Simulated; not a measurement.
# B8Ho4, PBE: a self-consistent calculation at fixed positions

Program: an electronic-structure code (development build), plane waves with its own PAW datasets. The cell is strained, with displaced atoms. It was generated, and needn't be a real material.

## Input

Lengths are in Å, energies in eV and positions fractional. Keys for the starting density, mixing and convergence are left out.

```yaml
crystal:
  lattice:
    - [6.633617, 0.003798, 0.024289]
    - [-3.31352, 5.784699, 0.125084]
    - [0.014114, 0.092076, 3.679435]
  atoms:
    - { symbol: B, position: [0.180176, 0.344346, 0.506697] }
    - { symbol: B, position: [0.167424, 0.819479, 0.484737] }
    - { symbol: B, position: [0.677131, 0.370515, 0.494326] }
    - { symbol: B, position: [0.692207, 0.82909, 0.484332] }
    - { symbol: B, position: [0.302615, 0.117044, 0.507807] }
    - { symbol: B, position: [0.308795, 0.64888, 0.491955] }
    - { symbol: B, position: [0.832807, 0.154692, 0.507218] }
    - { symbol: B, position: [0.8576, 0.679047, 0.462035] }
    - { symbol: Ho, position: [0.989242, 0.008266, 0.979509] }
    - { symbol: Ho, position: [0.021353, 0.510149, 0.994663] }
    - { symbol: Ho, position: [0.486111, 0.982635, 0.96786] }
    - { symbol: Ho, position: [0.510724, 0.488677, 0.939459] }
kpoints:
  mp_grid: { grid: [3, 3, 5], shift: [0.0, 0.5, 0.0] }
magnetization:
  spin_polarized: false
scf:
  occupations: { method: fermi_dirac }
  lower_state_search: "off"
hamiltonian:
  pseudopotentials: { kind: paw }
  xc: pbe
basis:
  ecutwfc: 420
```

## Result

- Free energy: -46518.2241 eV per cell, -3876.5187 eV per atom (its zero depends on the PAW datasets)
- Energy extrapolated to zero smearing: -46517.0670 eV per cell
- Valence electrons: 108
- k-points at the start of the run: 23
- Spin: not polarised

Electrons near each atom are the smooth valence density's integral over a sphere (radii in Å: B 1.15, Ho 1.40). The spheres may overlap, only waves up to 11 Å⁻¹ are summed, and the values aren't ionic charges.

| Atom | Electrons |
|---|---|
| B 1 | 2.95 |
| B 2 | 3.24 |
| B 3 | 2.84 |
| B 4 | 2.92 |
| B 5 | 2.90 |
| B 6 | 3.05 |
| B 7 | 2.82 |
| B 8 | 3.15 |
| Ho 9 | 19.31 |
| Ho 10 | 19.29 |
| Ho 11 | 19.20 |
| Ho 12 | 19.25 |

Long-wave Fourier components of the smooth valence density, as the integral over the cell of the density times exp(-iG·r), in electrons:

| h k l | d, Å | Re | Im |
|---|---|---|---|
| 0 1 0 | 5.781 | -0.22 | 2.02 |
| 1 0 0 | 5.756 | 1.33 | -2.00 |
| 1 -1 0 | 5.752 | -0.01 | 0.82 |
| 0 0 1 | 3.676 | 45.5 | 10.7 |
| 1 1 0 | 3.334 | 0.73 | 0.59 |
| 1 -2 0 | 3.331 | -0.05 | 7.24 |
| 2 -1 0 | 3.317 | 0.35 | 10.3 |
| 0 1 1 | 3.173 | 1.64 | -0.88 |
| 1 0 1 | 3.142 | 0.42 | -6.87 |
| 1 -1 -1 | 3.123 | -1.16 | -2.14 |
| 1 -1 1 | 3.073 | -1.08 | 5.00 |
| 1 0 -1 | 3.056 | 0.06 | 4.92 |
| 0 1 -1 | 3.036 | -0.26 | 0.94 |
| 0 2 0 | 2.891 | 48.6 | 1.51 |

This state isn't known to be the ground state. Spin polarisation was switched off, and a magnetic state may lie much lower.
